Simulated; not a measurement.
# V3Hf2, r2SCANh: a self-consistent calculation at fixed positions

Program: an electronic-structure code (development build), plane waves with its own PAW datasets. The cell is a crystal's, with a point defect. It was generated, and needn't be a real material.

## Input

Lengths are in Å, energies in eV and positions fractional. Keys for the starting density, mixing and convergence are left out.

```yaml
crystal:
  lattice:
    - [-0.043019, 3.721288, 3.768068]
    - [3.718246, -0.018798, 3.743847]
    - [3.731914, 3.710734, -0.032466]
  atoms:
    - { symbol: V, position: [0.13171, 0.646277, 0.584711], spin: 2.0 }
    - { symbol: V, position: [0.6302, 0.644877, 0.088318], spin: 2.0 }
    - { symbol: V, position: [0.648336, 0.151252, 0.61519], spin: 2.0 }
    - { symbol: Hf, position: [0.016831, 0.927067, 0.0179], spin: 0.0 }
    - { symbol: Hf, position: [0.275891, 0.274643, 0.191748], spin: 0.0 }
kpoints:
  mp_grid: { grid: [3, 3, 3], shift: [0, 0, 0] }
magnetization:
  spin_polarized: true
scf:
  occupations: { method: fermi_dirac }
hamiltonian:
  pseudopotentials: { kind: paw }
  xc: r2scanh
basis:
  ecutwfc: 500
```

## Result

The hybrid ran on the mesh above. Its free energy and density were then corrected to a 4×4×4 mesh, by adding the change that an r2SCAN run showed between the two meshes.

- Free energy: -40208.4823 eV per cell, -8041.6965 eV per atom (its zero depends on the PAW datasets)
- Valence electrons: 91
- k-points at the start of the run: 14
- Spin: collinear
- Total spin moment of the cell: about 2.3 μB

Electrons near each atom are the smooth valence density's integral over a sphere (radii in Å: V 1.40, Hf 1.40). The spheres may overlap, only waves up to 11 Å⁻¹ are summed, and the values aren't ionic charges. The spin moments are the program's own, from other spheres that don't overlap.

| Atom | Electrons | Spin moment, μB |
|---|---|---|
| V 1 | 12.13 | 2.35 |
| V 2 | 12.13 | 2.29 |
| V 3 | 12.09 | -2.15 |
| Hf 4 | 23.91 | -0.09 |
| Hf 5 | 23.89 | -0.28 |

Long-wave Fourier components of the smooth valence density, as its integral over the cell times exp(-iG·r), in electrons:

| h k l | d, Å | Re | Im |
|---|---|---|---|
| 1 0 0 | 4.357 | 11.3 | -14.7 |
| 0 0 1 | 4.341 | 20.6 | -15.3 |
| 0 1 0 | 4.321 | 8.98 | -3.46 |
| 1 1 1 | 4.292 | -2.95 | 5.08 |
| 1 1 0 | 3.772 | 2.89 | 22.2 |
| 0 1 1 | 3.746 | 0.38 | 12.2 |
| 1 0 1 | 3.725 | -4.80 | 0.89 |
| 1 0 -1 | 2.678 | 22.7 | -5.36 |
| 0 1 -1 | 2.654 | 19.8 | 2.07 |
| 1 -1 0 | 2.652 | 21.8 | -8.67 |
| 2 1 1 | 2.647 | 38.2 | -2.54 |
| 1 2 1 | 2.638 | 35.6 | 10.6 |
| 1 1 2 | 2.631 | 37.1 | 7.11 |
| 2 1 0 | 2.280 | 25.0 | 21.0 |

This state isn't known to be the ground state.
